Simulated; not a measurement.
# NbF6Rb2, PBE: a self-consistent calculation at fixed positions

Program: an electronic-structure code (development build), plane waves with its own PAW datasets. The cell matches entry 4030277 of the Crystallography Open Database, at 1.008 times its volume per atom.

## Input

Lengths are in Å, energies in eV and positions fractional. Keys for the starting density, mixing and convergence are left out.

```yaml
crystal:
  lattice:
    - [3.043523, 5.271532, 0.0]
    - [-3.043523, 5.271532, 0.0]
    - [0.0, 0.0, 4.813367]
  atoms:
    - { symbol: Nb, position: [0.0, 0.0, 0.0] }
    - { symbol: F, position: [0.156, 0.688, 0.202] }
    - { symbol: F, position: [0.156, 0.156, 0.202] }
    - { symbol: F, position: [0.688, 0.156, 0.202] }
    - { symbol: F, position: [0.844, 0.312, 0.798] }
    - { symbol: F, position: [0.312, 0.844, 0.798] }
    - { symbol: F, position: [0.844, 0.844, 0.798] }
    - { symbol: Rb, position: [0.33333, 0.33334, 0.669] }
    - { symbol: Rb, position: [0.66667, 0.66666, 0.331] }
kpoints:
  mp_grid: { grid: [4, 4, 4], shift: [0.0, 0.0, 0.0] }
magnetization:
  spin_polarized: false
scf:
  occupations: { method: fermi_dirac }
  lower_state_search: "off"
hamiltonian:
  pseudopotentials: { kind: paw }
  xc: pbe
basis:
  ecutwfc: 420
```

## Result

- Free energy: -15946.7006 eV per cell, -1771.8556 eV per atom (its zero depends on the PAW datasets)
- Energy extrapolated to zero smearing: -15946.5822 eV per cell
- Valence electrons: 73
- k-points at the start of the run: 13
- Spin: not polarised

Electrons near each atom are the smooth valence density's integral over a sphere (radii in Å: Nb 1.40, F 0.96, Rb 1.40). The spheres may overlap, only waves up to 11 Å⁻¹ are summed, and the values aren't ionic charges.

| Atom | Electrons |
|---|---|
| Nb 1 | 12.55 |
| F 2 | 6.76 |
| F 3 | 6.76 |
| F 4 | 6.76 |
| F 5 | 6.76 |
| F 6 | 6.76 |
| F 7 | 6.76 |
| Rb 8 | 7.45 |
| Rb 9 | 7.45 |

Long-wave Fourier components of the smooth valence density, as its integral over the cell times exp(-iG·r), in electrons:

| h k l | d, Å | Re | Im |
|---|---|---|---|
| 0 1 0 | 5.271 | 12.9 | 0.00 |
| 1 1 0 | 5.271 | 12.9 | 0.00 |
| 1 0 0 | 5.271 | 12.9 | 0.00 |
| 0 0 1 | 4.813 | 14.8 | 0.00 |
| 0 1 1 | 3.554 | 12.0 | 0.00 |
| 0 1 -1 | 3.554 | 13.6 | 0.00 |
| 1 1 1 | 3.554 | 13.6 | 0.00 |
| 1 1 -1 | 3.554 | 12.0 | 0.00 |
| 1 0 1 | 3.554 | 12.0 | 0.00 |
| 1 0 -1 | 3.554 | 13.6 | 0.00 |
| 1 2 0 | 3.043 | 4.68 | 0.00 |
| 1 -1 0 | 3.043 | 4.68 | 0.00 |
| 2 1 0 | 3.043 | 4.68 | 0.00 |
| 0 2 0 | 2.636 | -12.6 | 0.00 |

This state isn't known to be the ground state.
